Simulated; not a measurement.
# Lu2O6B2, PBE: a self-consistent calculation at fixed positions

Program: an electronic-structure code (development build), plane waves with its own PAW datasets. The cell matches entry 2300379 of the Crystallography Open Database, at 0.993 times its volume per atom.

## Input

Lengths are in Å, energies in eV and positions fractional. Keys for the starting density, mixing and convergence are left out.

```yaml
crystal:
  lattice:
    - [2.451824, 4.24668, 0.0]
    - [-2.451824, 4.24668, 0.0]
    - [-2.451824, 1.415557, 5.39119]
  atoms:
    - { symbol: Lu, position: [0.0, 0.0, 0.0] }
    - { symbol: Lu, position: [0.5, 0.0, 0.5] }
    - { symbol: O, position: [0.9713, 0.7787, 0.75] }
    - { symbol: O, position: [0.25, 0.2213, 0.75] }
    - { symbol: O, position: [0.5287, 0.5, 0.75] }
    - { symbol: O, position: [0.0287, 0.2213, 0.25] }
    - { symbol: O, position: [0.75, 0.7787, 0.25] }
    - { symbol: O, position: [0.4713, 0.5, 0.25] }
    - { symbol: B, position: [0.25, 0.5, 0.75] }
    - { symbol: B, position: [0.75, 0.5, 0.25] }
kpoints:
  mp_grid: { grid: [5, 5, 4], shift: [0.0, 0.5, 0.5] }
magnetization:
  spin_polarized: false
scf:
  occupations: { method: fermi_dirac }
  lower_state_search: "off"
hamiltonian:
  pseudopotentials: { kind: paw }
  xc: pbe
basis:
  ecutwfc: 420
```

## Result

- Free energy: -33196.9262 eV per cell, -3319.6926 eV per atom (its zero depends on the PAW datasets)
- Energy extrapolated to zero smearing: -33196.9262 eV per cell
- Valence electrons: 92
- k-points at the start of the run: 30
- Spin: not polarised

Electrons near each atom are the smooth valence density's integral over a sphere (radii in Å: Lu 1.40, O 0.95, B 1.15). The spheres may overlap, only waves up to 11 Å⁻¹ are summed, and the values aren't ionic charges.

| Atom | Electrons |
|---|---|
| Lu 1 | 23.01 |
| Lu 2 | 23.01 |
| O 3 | 5.93 |
| O 4 | 5.93 |
| O 5 | 5.93 |
| O 6 | 5.93 |
| O 7 | 5.93 |
| O 8 | 5.93 |
| B 9 | 5.47 |
| B 10 | 5.47 |

Long-wave Fourier components of the smooth valence density, as its integral over the cell times exp(-iG·r), in electrons:

| h k l | d, Å | Re | Im |
|---|---|---|---|
| 0 1 0 | 3.760 | 28.7 | 0.00 |
| 1 0 -1 | 3.760 | 28.7 | 0.00 |
| 1 1 1 | 3.760 | 28.7 | 0.00 |
| 0 1 2 | 2.928 | 41.9 | 0.00 |
| 1 0 1 | 2.928 | 41.9 | 0.00 |
| 1 1 -1 | 2.928 | 41.9 | 0.00 |
| 0 0 2 | 2.696 | 4.80 | 0.00 |
| 1 2 1 | 2.452 | 21.7 | 0.00 |
| 2 1 0 | 2.452 | 21.7 | 0.00 |
| 1 -1 -1 | 2.452 | 21.7 | 0.00 |
| 1 2 0 | 2.232 | -16.4 | 0.00 |
| 2 1 1 | 2.232 | -16.4 | 0.00 |
| 2 1 -1 | 2.232 | 16.4 | 0.00 |
| 1 2 2 | 2.232 | 16.4 | 0.00 |

This state isn't known to be the ground state.
